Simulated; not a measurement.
# K2NaAlP6, r2SCAN: a self-consistent calculation at fixed positions

Program: an electronic-structure code (development build), plane waves with its own PAW datasets. The cell is a known structure type with other elements put in, then strained and with its atoms displaced. It was generated, and needn't be a real material.

## Input

Lengths are in Å, energies in eV and positions fractional. Keys for the starting density, mixing and convergence are left out.

```yaml
crystal:
  lattice:
    - [-0.044404, 4.317391, 4.330604]
    - [4.265009, 0.015028, 4.271171]
    - [4.321359, 4.314308, -0.041322]
  atoms:
    - { symbol: K, position: [0.286181, 0.190872, 0.250563] }
    - { symbol: K, position: [0.734132, 0.745705, 0.764805] }
    - { symbol: Na, position: [0.495606, 0.47208, 0.508144] }
    - { symbol: Al, position: [0.984418, 0.979804, 0.031521] }
    - { symbol: P, position: [0.809317, 0.232209, 0.237069] }
    - { symbol: P, position: [0.185103, 0.763801, 0.227496] }
    - { symbol: P, position: [0.227794, 0.784392, 0.7822] }
    - { symbol: P, position: [0.758414, 0.208902, 0.798019] }
    - { symbol: P, position: [0.248878, 0.166105, 0.776929] }
    - { symbol: P, position: [0.76834, 0.786167, 0.240414] }
kpoints:
  mp_grid: { grid: [4, 4, 4], shift: [0.5, 0.5, 0.0] }
magnetization:
  spin_polarized: false
scf:
  occupations: { method: fermi_dirac }
  lower_state_search: "off"
hamiltonian:
  pseudopotentials: { kind: paw }
  xc: r2scan
basis:
  ecutwfc: 500
```

## Result

- Free energy: -9650.4001 eV per cell, -965.0400 eV per atom (its zero depends on the PAW datasets)
- Energy extrapolated to zero smearing: -9650.3334 eV per cell
- Valence electrons: 60
- k-points at the start of the run: 32
- Spin: not polarised

Electrons near each atom are the smooth valence density's integral over a sphere (radii in Å: K 1.40, Na 1.40, Al 1.40, P 1.39). The spheres may overlap, only waves up to 11 Å⁻¹ are summed, and the values aren't ionic charges.

| Atom | Electrons |
|---|---|
| K 1 | 8.07 |
| K 2 | 8.05 |
| Na 3 | 9.10 |
| Al 4 | 6.12 |
| P 5 | 4.68 |
| P 6 | 4.99 |
| P 7 | 4.83 |
| P 8 | 4.66 |
| P 9 | 4.80 |
| P 10 | 4.90 |

Long-wave Fourier components of the smooth valence density, as its integral over the cell times exp(-iG·r), in electrons:

| h k l | d, Å | Re | Im |
|---|---|---|---|
| 1 0 0 | 5.023 | -4.63 | 0.27 |
| 0 0 1 | 5.019 | -2.17 | -0.23 |
| 1 1 1 | 4.955 | -2.30 | -0.85 |
| 0 1 0 | 4.932 | 1.23 | -0.30 |
| 1 1 0 | 4.321 | 2.38 | 0.15 |
| 0 1 1 | 4.314 | 2.60 | 0.18 |
| 1 0 1 | 4.308 | 2.82 | -1.17 |
| 1 0 -1 | 3.089 | 14.1 | 1.79 |
| 2 1 1 | 3.057 | 14.4 | -0.81 |
| 1 1 2 | 3.053 | 14.5 | 1.57 |
| 0 1 -1 | 3.044 | 14.2 | 3.11 |
| 1 -1 0 | 3.044 | 13.4 | -4.37 |
| 1 2 1 | 3.018 | 13.8 | 6.46 |
| 2 1 0 | 2.624 | -4.12 | -1.27 |

This state isn't known to be the ground state.
